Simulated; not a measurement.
# Fe4As4Se4, r2SCAN: a self-consistent calculation at fixed positions

Program: an electronic-structure code (development build), plane waves with its own PAW datasets. The cell is a known structure type with other elements put in, at an estimated volume. It was generated, and needn't be a real material.

## Input

Lengths are in Å, energies in eV and positions fractional. Keys for the starting density, mixing and convergence are left out.

```yaml
crystal:
  lattice:
    - [5.852343, 0.0, 0.0]
    - [0.0, 5.774023, 0.0]
    - [-2.168207, 0.0, 5.442662]
  atoms:
    - { symbol: Fe, position: [0.28353, 0.99357, 0.29429] }
    - { symbol: Fe, position: [0.71647, 0.49357, 0.20571] }
    - { symbol: Fe, position: [0.71647, 0.00643, 0.70571] }
    - { symbol: Fe, position: [0.28353, 0.50643, 0.79429] }
    - { symbol: As, position: [0.14746, 0.13055, 0.86937] }
    - { symbol: As, position: [0.85254, 0.63055, 0.63063] }
    - { symbol: As, position: [0.85254, 0.86945, 0.13063] }
    - { symbol: As, position: [0.14746, 0.36945, 0.36937] }
    - { symbol: Se, position: [0.6551, 0.1311, 0.3211] }
    - { symbol: Se, position: [0.3449, 0.6311, 0.1789] }
    - { symbol: Se, position: [0.3449, 0.8689, 0.6789] }
    - { symbol: Se, position: [0.6551, 0.3689, 0.8211] }
kpoints:
  mp_grid: { grid: [4, 3, 4], shift: [0.0, 0.0, 0.0] }
magnetization:
  spin_polarized: false
scf:
  occupations: { method: tetrahedron }
  lower_state_search: "off"
hamiltonian:
  pseudopotentials: { kind: paw }
  xc: r2scan
basis:
  ecutwfc: 500
```

## Result

- Free energy: -59316.4989 eV per cell, -4943.0416 eV per atom (its zero depends on the PAW datasets)
- Valence electrons: 188
- k-points at the start of the run: 20
- Spin: not polarised

Electrons near each atom are the smooth valence density's integral over a sphere (radii in Å: Fe 1.40, As 1.40, Se 1.40). The spheres may overlap, only waves up to 11 Å⁻¹ are summed, and the values aren't ionic charges.

| Atom | Electrons |
|---|---|
| Fe 1 | 16.44 |
| Fe 2 | 16.44 |
| Fe 3 | 16.44 |
| Fe 4 | 16.44 |
| As 5 | 14.22 |
| As 6 | 14.22 |
| As 7 | 14.22 |
| As 8 | 14.22 |
| Se 9 | 15.47 |
| Se 10 | 15.47 |
| Se 11 | 15.47 |
| Se 12 | 15.47 |

Long-wave Fourier components of the smooth valence density, as its integral over the cell times exp(-iG·r), in electrons:

| h k l | d, Å | Re | Im |
|---|---|---|---|
| 1 0 0 | 5.437 | -12.0 | 0.00 |
| 0 1 1 | 3.961 | -7.38 | 0.00 |
| 0 1 -1 | 3.961 | -7.38 | 0.00 |
| 1 1 0 | 3.958 | 5.19 | 0.00 |
| 1 -1 0 | 3.958 | -5.19 | 0.00 |
| 1 1 -1 | 3.712 | 28.9 | 0.00 |
| 1 -1 -1 | 3.712 | 28.9 | 0.00 |
| 1 0 -2 | 2.901 | -5.92 | 0.00 |
| 0 2 0 | 2.887 | 38.8 | 0.00 |
| 1 1 1 | 2.856 | 15.0 | 0.00 |
| 1 -1 1 | 2.856 | 15.0 | 0.00 |
| 0 0 2 | 2.721 | -65.1 | 0.00 |
| 2 0 0 | 2.718 | -65.1 | 0.00 |
| 1 1 -2 | 2.592 | -18.2 | 0.00 |

This state isn't known to be the ground state.
